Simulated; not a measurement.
# Rb2Au2Se2, Hartree-Fock: a self-consistent calculation at fixed positions

Program: an electronic-structure code (development build), plane waves with its own PAW datasets. The cell is a known structure type with other elements put in, then strained and with its atoms displaced. It was generated, and needn't be a real material.

## Input

Lengths are in Å, energies in eV and positions fractional. Keys for the starting density, mixing and convergence are left out.

```yaml
crystal:
  lattice:
    - [3.358843, 4.181519, -0.059272]
    - [3.414789, -4.227266, -0.000418]
    - [0.059303, 0.047814, -6.744613]
  atoms:
    - { symbol: Rb, position: [0.380896, 0.606126, 0.702081] }
    - { symbol: Rb, position: [0.618129, 0.395647, 0.262886] }
    - { symbol: Au, position: [0.020729, 0.999147, 0.950403] }
    - { symbol: Au, position: [0.018115, 0.008881, 0.487569] }
    - { symbol: Se, position: [0.770607, 0.243079, 0.778597] }
    - { symbol: Se, position: [0.159969, 0.781418, 0.263572] }
kpoints:
  mp_grid: { grid: [2, 2, 2], shift: [0, 0, 0] }
magnetization:
  spin_polarized: false
scf:
  occupations: { method: methfessel_paxton, width: 0.1385 }
hamiltonian:
  pseudopotentials: { kind: paw }
  xc: hf
basis:
  ecutwfc: 420
```

## Result

The hybrid ran on the mesh above. Its free energy and density were then corrected to a 4×4×3 mesh, by adding the change that a PBE run showed between the two meshes.

- Free energy: -43354.4902 eV per cell, -7225.7484 eV per atom (its zero depends on the PAW datasets)
- Valence electrons: 88
- k-points at the start of the run: 8
- Spin: not polarised

Electrons near each atom are the smooth valence density's integral over a sphere (radii in Å: Rb 1.40, Au 1.40, Se 1.40). The spheres may overlap, only waves up to 11 Å⁻¹ are summed, and the values aren't ionic charges.

| Atom | Electrons |
|---|---|
| Rb 1 | 7.46 |
| Rb 2 | 7.47 |
| Au 3 | 17.88 |
| Au 4 | 18.04 |
| Se 5 | 15.14 |
| Se 6 | 15.42 |

Long-wave Fourier components of the smooth valence density, as the integral over the cell of the density times exp(-iG·r), in electrons:

| h k l | d, Å | Re | Im |
|---|---|---|---|
| 0 0 1 | 6.743 | -2.16 | 3.43 |
| 0 1 0 | 5.309 | 25.1 | -1.04 |
| 1 0 0 | 5.239 | 31.5 | -1.82 |
| 1 -1 0 | 4.204 | 8.63 | -9.67 |
| 1 0 1 | 4.184 | -15.0 | 2.21 |
| 0 1 1 | 4.182 | 19.6 | -1.73 |
| 0 1 -1 | 4.162 | -17.6 | -4.91 |
| 1 0 -1 | 4.093 | 16.2 | 5.69 |
| 1 -1 1 | 3.590 | -22.0 | -1.07 |
| 1 -1 -1 | 3.545 | 17.0 | -0.78 |
| 1 1 0 | 3.386 | 57.5 | -0.63 |
| 0 0 2 | 3.372 | -8.02 | 13.8 |
| 1 1 1 | 3.048 | 3.45 | 3.07 |
| 1 1 -1 | 3.005 | -5.41 | -3.03 |

This state isn't known to be the ground state.
